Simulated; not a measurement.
# Cd, r2SCAN: a self-consistent calculation at fixed positions

Program: an electronic-structure code (development build), plane waves with its own PAW datasets. The cell is a known structure type with other elements put in, at an estimated volume. It was generated, and needn't be a real material.

## Input

Lengths are in Å, energies in eV and positions fractional. Keys for the starting density, mixing and convergence are left out.

```yaml
crystal:
  lattice:
    - [0.0, 2.259408, 2.259408]
    - [2.259408, 0.0, 2.259408]
    - [2.259408, 2.259408, 0.0]
  atoms:
    - { symbol: Cd, position: [0.0, 0.0, 0.0] }
kpoints:
  mp_grid: { grid: [7, 7, 7], shift: [0.0, 0.0, 0.0] }
magnetization:
  spin_polarized: false
scf:
  occupations: { method: fermi_dirac, width: 0.0495 }
  lower_state_search: "off"
hamiltonian:
  pseudopotentials: { kind: paw }
  xc: r2scan
basis:
  ecutwfc: 500
```

## Result

- Free energy: -8268.1835 eV per cell, -8268.1835 eV per atom (its zero depends on the PAW datasets)
- Energy extrapolated to zero smearing: -8268.1834 eV per cell
- Valence electrons: 20
- k-points at the start of the run: 20
- Spin: not polarised

Electrons near each atom are the smooth valence density's integral over a sphere (radii in Å: Cd 1.40). The spheres may overlap, only waves up to 11 Å⁻¹ are summed, and the values aren't ionic charges.

| Atom | Electrons |
|---|---|
| Cd 1 | 18.67 |

Long-wave Fourier components of the smooth valence density, as its integral over the cell times exp(-iG·r), in electrons:

| h k l | d, Å | Re | Im |
|---|---|---|---|
| 0 0 1 | 2.609 | 12.1 | 0.00 |
| 0 1 0 | 2.609 | 12.1 | 0.00 |
| 1 0 0 | 2.609 | 12.1 | 0.00 |
| 1 1 1 | 2.609 | 12.1 | 0.00 |
| 0 1 1 | 2.259 | 10.6 | 0.00 |
| 1 0 1 | 2.259 | 10.6 | 0.00 |
| 1 1 0 | 2.259 | 10.6 | 0.00 |
| 0 1 -1 | 1.598 | 6.64 | 0.00 |
| 1 0 -1 | 1.598 | 6.64 | 0.00 |
| 1 1 2 | 1.598 | 6.64 | 0.00 |
| 1 2 1 | 1.598 | 6.64 | 0.00 |
| 1 -1 0 | 1.598 | 6.64 | 0.00 |
| 2 1 1 | 1.598 | 6.64 | 0.00 |
| 0 1 2 | 1.363 | 4.75 | 0.00 |

This state isn't known to be the ground state.
